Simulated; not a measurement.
# Er3In3Rh3, PBE: a self-consistent calculation at fixed positions

Program: an electronic-structure code (development build), plane waves with its own PAW datasets. The cell is strained, with displaced atoms. It was generated, and needn't be a real material.

## Input

Lengths are in Å, energies in eV and positions fractional. Keys for the starting density, mixing and convergence are left out.

```yaml
crystal:
  lattice:
    - [7.517417, 0.020603, 0.095048]
    - [-3.740866, 6.648505, -0.172058]
    - [0.048881, -0.073952, 4.021549]
  atoms:
    - { symbol: Er, position: [0.599704, 0.05032, 0.471753], spin: 3.0 }
    - { symbol: Er, position: [0.460393, 0.418611, 0.45252], spin: -3.0 }
    - { symbol: Er, position: [0.031839, 0.591119, 0.524147], spin: 3.0 }
    - { symbol: In, position: [0.221465, 0.949593, 0.966938], spin: 0.0 }
    - { symbol: In, position: [0.814534, 0.703057, 0.942607], spin: 0.0 }
    - { symbol: In, position: [0.003548, 0.264706, 0.042287], spin: 0.0 }
    - { symbol: Rh, position: [0.015804, 0.032713, 0.47401], spin: -1.0 }
    - { symbol: Rh, position: [0.38335, 0.702491, 0.054879], spin: 1.0 }
    - { symbol: Rh, position: [0.699416, 0.337489, 0.038912], spin: -1.0 }
kpoints:
  mp_grid: { grid: [3, 3, 5], shift: [0.0, 0.0, 0.5] }
magnetization:
  spin_polarized: true
scf:
  occupations: { method: methfessel_paxton, width: 0.015 }
hamiltonian:
  pseudopotentials: { kind: paw }
  xc: pbe
basis:
  ecutwfc: 420
```

## Result

- Free energy: -72266.9564 eV per cell, -8029.6618 eV per atom (its zero depends on the PAW datasets)
- Energy extrapolated to zero smearing: -72266.9565 eV per cell
- Valence electrons: 156
- k-points at the start of the run: 23
- Spin: collinear
- Total spin moment of the cell: about 2.5 μB

Electrons near each atom are the smooth valence density's integral over a sphere (radii in Å: Er 1.40, In 1.40, Rh 1.40). The spheres may overlap, only waves up to 11 Å⁻¹ are summed, and the values aren't ionic charges. The spin moments are the program's own, from other spheres that don't overlap.

| Atom | Electrons | Spin moment, μB |
|---|---|---|
| Er 1 | 19.98 | 2.61 |
| Er 2 | 19.90 | -2.60 |
| Er 3 | 20.03 | 2.58 |
| In 4 | 11.64 | -0.01 |
| In 5 | 11.71 | 0.00 |
| In 6 | 11.64 | -0.01 |
| Rh 7 | 16.20 | -0.01 |
| Rh 8 | 16.13 | 0.00 |
| Rh 9 | 16.49 | 0.01 |

Long-wave Fourier components of the smooth valence density, as its integral over the cell times exp(-iG·r), in electrons:

| h k l | d, Å | Re | Im |
|---|---|---|---|
| 0 1 0 | 6.655 | -6.10 | -3.54 |
| 1 0 0 | 6.562 | 1.23 | 4.57 |
| 1 -1 0 | 6.527 | -12.9 | -9.66 |
| 0 0 1 | 4.019 | -10.5 | -12.4 |
| 1 1 0 | 3.831 | 20.2 | 7.03 |
| 1 -2 0 | 3.811 | -1.86 | 14.1 |
| 2 -1 0 | 3.758 | 11.7 | -12.8 |
| 0 1 -1 | 3.498 | 4.42 | 7.90 |
| 1 -1 1 | 3.485 | 3.10 | -0.41 |
| 1 0 1 | 3.432 | 0.63 | 11.6 |
| 1 0 -1 | 3.422 | 1.13 | -8.96 |
| 0 1 1 | 3.385 | -13.6 | 10.1 |
| 1 -1 -1 | 3.363 | -12.8 | -0.05 |
| 0 2 0 | 3.328 | 14.2 | -9.06 |

A later search on this cell and these settings reached a state 1.1 meV per atom lower, so the state above isn't the ground state. An open f shell has many self-consistent states, and a run often ends in a higher one.
